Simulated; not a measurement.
# NLa, a composed functional: a self-consistent calculation at fixed positions

Program: an electronic-structure code (development build), plane waves with its own PAW datasets. The cell is strained, with displaced atoms. It was generated, and needn't be a real material.

## Input

Lengths are in Å, energies in eV and positions fractional. Keys for the starting density, mixing and convergence are left out.

```yaml
crystal:
  lattice:
    - [0.054326, 2.72193, 2.735243]
    - [2.738833, 0.05481, 2.734759]
    - [2.732568, 2.715181, 0.061075]
  atoms:
    - { symbol: "N", position: [0.547529, 0.480716, 0.497097] }
    - { symbol: La, position: [0.978474, 0.032223, 0.011326] }
kpoints:
  mp_grid: { grid: [4, 4, 4], shift: [0, 0, 0] }
magnetization:
  spin_polarized: false
scf:
  occupations: { method: cold, width: 0.0322 }
hamiltonian:
  pseudopotentials: { kind: paw }
  xc:
    exchange: pbe
    correlation: pbe
    exx: { coeff: 0.257, omega: 0.198 }
basis:
  ecutwfc: 420
```

## Result

The hybrid ran on the mesh above. Its free energy and density were then corrected to a 6×6×6 mesh, by adding the change that a PBE run showed between the two meshes.

- Free energy: -6641.1426 eV per cell, -3320.5713 eV per atom (its zero depends on the PAW datasets)
- Valence electrons: 16
- k-points at the start of the run: 36
- Spin: not polarised

Electrons near each atom are the smooth valence density's integral over a sphere (radii in Å: N 1.02, La 1.40). The spheres may overlap, only waves up to 11 Å⁻¹ are summed, and the values aren't ionic charges.

| Atom | Electrons |
|---|---|
| N 1 | 4.72 |
| La 2 | 8.17 |

Long-wave Fourier components of the smooth valence density, as its integral over the cell times exp(-iG·r), in electrons:

| h k l | d, Å | Re | Im |
|---|---|---|---|
| 1 1 1 | 3.185 | 0.68 | -0.01 |
| 1 0 0 | 3.101 | 0.71 | 1.66 |
| 0 1 0 | 3.100 | 0.53 | -1.30 |
| 0 0 1 | 3.090 | 0.57 | -0.37 |
| 0 1 1 | 2.708 | 6.40 | -0.42 |
| 1 1 0 | 2.703 | 6.50 | -0.80 |
| 1 0 1 | 2.690 | 6.36 | -0.70 |
| 1 2 1 | 1.935 | 2.98 | -0.48 |
| 2 1 1 | 1.929 | 2.84 | -0.81 |
| 1 1 2 | 1.925 | 2.95 | -0.50 |
| 1 0 -1 | 1.892 | 2.73 | -0.32 |
| 1 -1 0 | 1.892 | 2.63 | -0.35 |
| 0 1 -1 | 1.886 | 2.79 | 0.04 |
| 1 2 2 | 1.653 | -0.76 | -0.22 |

This state isn't known to be the ground state.
